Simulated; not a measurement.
# LiZnP, PBE: a self-consistent calculation at fixed positions

Program: an electronic-structure code (development build), plane waves with its own PAW datasets. The cell is strained, with displaced atoms. It was generated, and needn't be a real material.

## Input

Lengths are in Å, energies in eV and positions fractional. Keys for the starting density, mixing and convergence are left out.

```yaml
crystal:
  lattice:
    - [-0.022271, 2.938248, 2.896439]
    - [2.953838, -0.006534, 2.880702]
    - [2.982047, 2.95072, -0.034743]
  atoms:
    - { symbol: Li, position: [0.738751, 0.747371, 0.748153] }
    - { symbol: Zn, position: [0.23749, 0.266953, 0.249273] }
    - { symbol: P, position: [0.996661, 0.002462, 0.014987] }
kpoints:
  mp_grid: { grid: [5, 5, 5], shift: [0.5, 0.5, 0.0] }
magnetization:
  spin_polarized: false
scf:
  occupations: { method: fermi_dirac }
  lower_state_search: "off"
hamiltonian:
  pseudopotentials: { kind: paw }
  xc: pbe
basis:
  ecutwfc: 420
```

## Result

- Free energy: -4281.0528 eV per cell, -1427.0176 eV per atom (its zero depends on the PAW datasets)
- Energy extrapolated to zero smearing: -4281.0528 eV per cell
- Valence electrons: 20
- k-points at the start of the run: 63
- Spin: not polarised

Electrons near each atom are the smooth valence density's integral over a sphere (radii in Å: Li 1.40, Zn 1.40, P 1.39). The spheres may overlap, only waves up to 11 Å⁻¹ are summed, and the values aren't ionic charges.

| Atom | Electrons |
|---|---|
| Li 1 | 2.85 |
| Zn 2 | 11.22 |
| P 3 | 4.59 |

Long-wave Fourier components of the smooth valence density, as the integral over the cell of the density times exp(-iG·r), in electrons:

| h k l | d, Å | Re | Im |
|---|---|---|---|
| 0 0 1 | 3.428 | 2.36 | -7.24 |
| 1 0 0 | 3.409 | 2.89 | -6.93 |
| 0 1 0 | 3.385 | 1.32 | -6.96 |
| 1 1 1 | 3.374 | 2.69 | 6.76 |
| 0 1 1 | 2.979 | -8.39 | 0.60 |
| 1 0 1 | 2.948 | -8.38 | -0.98 |
| 1 1 0 | 2.906 | -8.39 | 0.08 |
| 1 0 -1 | 2.098 | 8.54 | 0.62 |
| 1 1 2 | 2.097 | 8.55 | -0.02 |
| 1 -1 0 | 2.093 | 8.41 | 1.32 |
| 0 1 -1 | 2.076 | 8.42 | -0.70 |
| 2 1 1 | 2.063 | 8.39 | 0.60 |
| 1 2 1 | 2.062 | 8.35 | -0.71 |
| 0 1 2 | 1.801 | 0.61 | 4.39 |

This state isn't known to be the ground state.
